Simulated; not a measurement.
# TiAs, PBE +U: a self-consistent calculation at fixed positions

Program: an electronic-structure code (development build), plane waves with its own PAW datasets. The cell is a known structure type with other elements put in, at an estimated volume. It was generated, and needn't be a real material.

## Input

Lengths are in Å, energies in eV and positions fractional. Keys for the starting density, mixing and convergence are left out.

```yaml
crystal:
  lattice:
    - [0.0, 2.78420155, 2.78420155]
    - [2.78420155, 0.0, 2.78420155]
    - [2.78420155, 2.78420155, 0.0]
  atoms:
    - { symbol: Ti, position: [0.0, 0.0, 0.0], spin: 1.0 }
    - { symbol: As, position: [0.25, 0.25, 0.25] }
kpoints:
  mp_grid: { grid: [6, 6, 6], shift: [0.0, 0.0, 0.0] }
magnetization:
  spin_polarized: true
scf:
  occupations: { method: gaussian, width: 0.0145 }
hamiltonian:
  pseudopotentials: { kind: paw }
  xc: pbe
  hubbard:
    projectors: all-electron-ortho-atomic
    sites: [{ species: Ti, l: d, u_eff: 4.53 }]
basis:
  ecutwfc: 420
```

## Result

- Free energy: -7352.3573 eV per cell, -3676.1787 eV per atom (its zero depends on the PAW datasets)
- Energy extrapolated to zero smearing: -7352.3573 eV per cell
- Valence electrons: 27
- k-points at the start of the run: 112 (the crystal's symmetry wasn't imposed)
- Spin: collinear
- Total spin moment of the cell: about 1.0 μB

Electrons near each atom are the smooth valence density's integral over a sphere (radii in Å: Ti 1.40, As 1.40). The spheres may overlap, only waves up to 11 Å⁻¹ are summed, and the values aren't ionic charges. The spin moments are the program's own, from other spheres that don't overlap.

| Atom | Electrons | Spin moment, μB |
|---|---|---|
| Ti 1 | 11.02 | 0.96 |
| As 2 | 14.58 | -0.13 |

Eigenvalues of the Hubbard occupation matrices (spin up; spin down):

- Ti 1 3d: 0.08 0.22 0.22 0.56 0.89; 0.06 0.08 0.17 0.18 0.18

Long-wave Fourier components of the smooth valence density, as its integral over the cell times exp(-iG·r), in electrons:

| h k l | d, Å | Re | Im |
|---|---|---|---|
| 0 0 1 | 3.215 | 7.61 | -10.7 |
| 0 1 0 | 3.215 | 7.61 | -10.7 |
| 1 0 0 | 3.215 | 7.61 | -10.7 |
| 1 1 1 | 3.215 | 7.61 | 10.7 |
| 0 1 1 | 2.784 | -2.72 | 0.00 |
| 1 0 1 | 2.784 | -2.72 | 0.00 |
| 1 1 0 | 2.784 | -2.83 | 0.00 |
| 0 1 -1 | 1.969 | 11.7 | 0.00 |
| 1 0 -1 | 1.969 | 11.7 | 0.00 |
| 1 1 2 | 1.969 | 11.9 | 0.00 |
| 1 2 1 | 1.969 | 11.7 | 0.00 |
| 1 -1 0 | 1.969 | 11.9 | 0.00 |
| 2 1 1 | 1.969 | 11.7 | 0.00 |
| 0 1 2 | 1.679 | 3.76 | 5.77 |

This state isn't known to be the ground state.
